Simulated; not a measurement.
# Lu2K2S4, r2SCAN: a self-consistent calculation at fixed positions

Program: an electronic-structure code (development build), plane waves with its own PAW datasets. The cell is strained, with displaced atoms. It was generated, and needn't be a real material.

## Input

Lengths are in Å, energies in eV and positions fractional. Keys for the starting density, mixing and convergence are left out.

```yaml
crystal:
  lattice:
    - [5.734866, 3.355116, -0.073206]
    - [-1.944215, 3.411568, 0.043601]
    - [-2.035738, 1.177293, 7.079776]
  atoms:
    - { symbol: Lu, position: [0.235634, 0.268931, 0.500724] }
    - { symbol: Lu, position: [0.750422, 0.769022, 0.491261] }
    - { symbol: K, position: [0.0064, 0.979616, 0.005944] }
    - { symbol: K, position: [0.499275, 0.534822, 0.995345] }
    - { symbol: S, position: [0.104392, 0.675499, 0.674809] }
    - { symbol: S, position: [0.629018, 0.117882, 0.69854] }
    - { symbol: S, position: [0.37103, 0.843002, 0.304085] }
    - { symbol: S, position: [0.902018, 0.341252, 0.307075] }
kpoints:
  mp_grid: { grid: [3, 5, 3], shift: [0.0, 0.5, 0.0] }
magnetization:
  spin_polarized: false
scf:
  occupations: { method: fermi_dirac, width: 0.0496 }
  lower_state_search: "off"
hamiltonian:
  pseudopotentials: { kind: paw }
  xc: r2scan
basis:
  ecutwfc: 500
```

## Result

- Free energy: -36211.7873 eV per cell, -4526.4734 eV per atom (its zero depends on the PAW datasets)
- Energy extrapolated to zero smearing: -36211.7873 eV per cell
- Valence electrons: 92
- k-points at the start of the run: 23
- Spin: not polarised

Electrons near each atom are the smooth valence density's integral over a sphere (radii in Å: Lu 1.40, K 1.40, S 1.32). The spheres may overlap, only waves up to 11 Å⁻¹ are summed, and the values aren't ionic charges.

| Atom | Electrons |
|---|---|
| Lu 1 | 23.07 |
| Lu 2 | 22.99 |
| K 3 | 7.90 |
| K 4 | 7.88 |
| S 5 | 5.60 |
| S 6 | 5.48 |
| S 7 | 5.51 |
| S 8 | 5.59 |

Long-wave Fourier components of the smooth valence density, as its integral over the cell times exp(-iG·r), in electrons:

| h k l | d, Å | Re | Im |
|---|---|---|---|
| 0 0 1 | 7.043 | -37.8 | -1.42 |
| 1 0 0 | 6.540 | 3.27 | -0.42 |
| 1 0 -1 | 5.280 | -2.79 | 0.82 |
| 1 0 1 | 4.419 | -2.84 | -0.65 |
| 0 1 1 | 3.804 | 0.54 | 2.02 |
| 0 1 0 | 3.760 | 1.21 | 2.87 |
| 0 0 2 | 3.522 | 38.6 | 1.34 |
| 1 0 -2 | 3.358 | 3.87 | 0.55 |
| 1 1 0 | 3.350 | -23.9 | 2.08 |
| 1 -1 -1 | 3.337 | -23.2 | -4.87 |
| 2 0 0 | 3.270 | -23.2 | -3.60 |
| 1 1 1 | 3.242 | 34.7 | -3.14 |
| 2 0 -1 | 3.189 | 34.3 | 2.42 |
| 1 -1 0 | 3.176 | 34.0 | 6.64 |

This state isn't known to be the ground state.
